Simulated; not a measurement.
# Al2LuGe2, r2SCAN: a self-consistent calculation at fixed positions

Program: an electronic-structure code (development build), plane waves with its own PAW datasets. The cell is strained, with displaced atoms. It was generated, and needn't be a real material.

## Input

Lengths are in Å, energies in eV and positions fractional. Keys for the starting density, mixing and convergence are left out.

```yaml
crystal:
  lattice:
    - [4.265403, 0.036149, 0.049488]
    - [-2.101395, 3.629792, -0.036743]
    - [0.078693, -0.022031, 6.788046]
  atoms:
    - { symbol: Al, position: [0.35048, 0.689429, 0.652546] }
    - { symbol: Al, position: [0.67077, 0.323171, 0.337139] }
    - { symbol: Lu, position: [0.988358, 0.023536, 0.998235] }
    - { symbol: Ge, position: [0.32657, 0.676121, 0.244149] }
    - { symbol: Ge, position: [0.683436, 0.314657, 0.755053] }
kpoints:
  mp_grid: { grid: [5, 5, 3], shift: [0.5, 0.0, 0.0] }
magnetization:
  spin_polarized: false
scf:
  occupations: { method: gaussian, width: 0.281 }
  lower_state_search: "off"
hamiltonian:
  pseudopotentials: { kind: paw }
  xc: r2scan
basis:
  ecutwfc: 500
```

## Result

- Free energy: -24431.9295 eV per cell, -4886.3859 eV per atom (its zero depends on the PAW datasets)
- Energy extrapolated to zero smearing: -24431.8999 eV per cell
- Valence electrons: 59
- k-points at the start of the run: 38
- Spin: not polarised

Electrons near each atom are the smooth valence density's integral over a sphere (radii in Å: Al 1.40, Lu 1.40, Ge 1.40). The spheres may overlap, only waves up to 11 Å⁻¹ are summed, and the values aren't ionic charges.

| Atom | Electrons |
|---|---|
| Al 1 | 2.03 |
| Al 2 | 2.04 |
| Lu 3 | 22.82 |
| Ge 4 | 13.23 |
| Ge 5 | 13.23 |

Long-wave Fourier components of the smooth valence density, as its integral over the cell times exp(-iG·r), in electrons:

| h k l | d, Å | Re | Im |
|---|---|---|---|
| 0 0 1 | 6.787 | 21.3 | 0.18 |
| 1 0 0 | 3.709 | 8.59 | 1.78 |
| 1 -1 0 | 3.654 | 3.84 | 5.05 |
| 0 1 0 | 3.647 | 8.95 | -3.05 |
| 0 0 2 | 3.393 | -3.10 | 0.26 |
| 1 0 1 | 3.278 | 0.51 | 2.03 |
| 1 -1 1 | 3.249 | 32.2 | 3.26 |
| 1 0 -1 | 3.232 | 35.2 | 0.58 |
| 0 1 -1 | 3.222 | 0.14 | -3.43 |
| 0 1 1 | 3.204 | 34.9 | -1.87 |
| 1 -1 -1 | 3.186 | 2.53 | 4.66 |
| 1 0 2 | 2.525 | 21.6 | 1.28 |
| 1 -1 2 | 2.516 | 26.9 | 3.00 |
| 0 1 -2 | 2.493 | 21.0 | -2.40 |

This state isn't known to be the ground state.
